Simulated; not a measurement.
# Nd2F2S2, r2SCAN0: a self-consistent calculation at fixed positions

Program: an electronic-structure code (development build), plane waves with its own PAW datasets. The cell matches entry 1525878 of the Crystallography Open Database, at 0.979 times its volume per atom.

## Input

Lengths are in Å, energies in eV and positions fractional. Keys for the starting density, mixing and convergence are left out.

```yaml
crystal:
  lattice:
    - [3.90013202, 0.0, 0.0]
    - [0.0, 3.90013202, 0.0]
    - [0.0, 0.0, 6.85695598]
  atoms:
    - { symbol: Nd, position: [0.25, 0.25, 0.2303], spin: 3.0 }
    - { symbol: Nd, position: [0.75, 0.75, 0.7697], spin: 3.0 }
    - { symbol: F, position: [0.75, 0.25, 0.0] }
    - { symbol: F, position: [0.25, 0.75, 0.0] }
    - { symbol: S, position: [0.25, 0.25, 0.6478] }
    - { symbol: S, position: [0.75, 0.75, 0.3522] }
kpoints:
  mp_grid: { grid: [5, 5, 3], shift: [0, 0, 0] }
magnetization:
  spin_polarized: true
scf:
  occupations: { method: fermi_dirac }
hamiltonian:
  pseudopotentials: { kind: paw }
  xc: r2scan0
basis:
  ecutwfc: 500
```

## Result

- Free energy: -18132.2735 eV per cell, -3022.0456 eV per atom (its zero depends on the PAW datasets)
- Energy extrapolated to zero smearing: -18132.2735 eV per cell
- Valence electrons: 54
- k-points at the start of the run: 12
- Spin: collinear
- Total spin moment of the cell: about 6.0 μB

Electrons near each atom are the smooth valence density's integral over a sphere (radii in Å: Nd 1.40, F 0.96, S 1.32). The spheres may overlap, only waves up to 11 Å⁻¹ are summed, and the values aren't ionic charges. The spin moments are the program's own, from other spheres that don't overlap.

| Atom | Electrons | Spin moment, μB |
|---|---|---|
| Nd 1 | 11.33 | 2.95 |
| Nd 2 | 11.33 | 2.95 |
| F 3 | 6.79 | -0.01 |
| F 4 | 6.79 | -0.01 |
| S 5 | 5.51 | -0.04 |
| S 6 | 5.51 | -0.04 |

Long-wave Fourier components of the smooth valence density, as its integral over the cell times exp(-iG·r), in electrons:

| h k l | d, Å | Re | Im |
|---|---|---|---|
| 0 0 1 | 6.857 | 9.97 | 0.00 |
| 0 0 2 | 3.429 | -4.80 | 0.00 |
| 0 1 1 | 3.390 | -9.47 | 0.00 |
| 0 1 -1 | 3.390 | 9.47 | 0.00 |
| 1 0 1 | 3.390 | -9.47 | 0.00 |
| 1 0 -1 | 3.390 | 9.47 | 0.00 |
| 1 1 0 | 2.758 | -5.69 | 0.00 |
| 1 -1 0 | 2.758 | 5.69 | 0.00 |
| 0 1 2 | 2.575 | -6.33 | 0.00 |
| 0 1 -2 | 2.575 | 6.33 | 0.00 |
| 1 0 2 | 2.575 | -6.33 | 0.00 |
| 1 0 -2 | 2.575 | 6.33 | 0.00 |
| 1 1 1 | 2.559 | 11.1 | 0.00 |
| 1 1 -1 | 2.559 | 11.1 | 0.00 |

This state isn't known to be the ground state. A hybrid can settle in a wrong state on a partly filled d or f shell, so these values are doubtful.
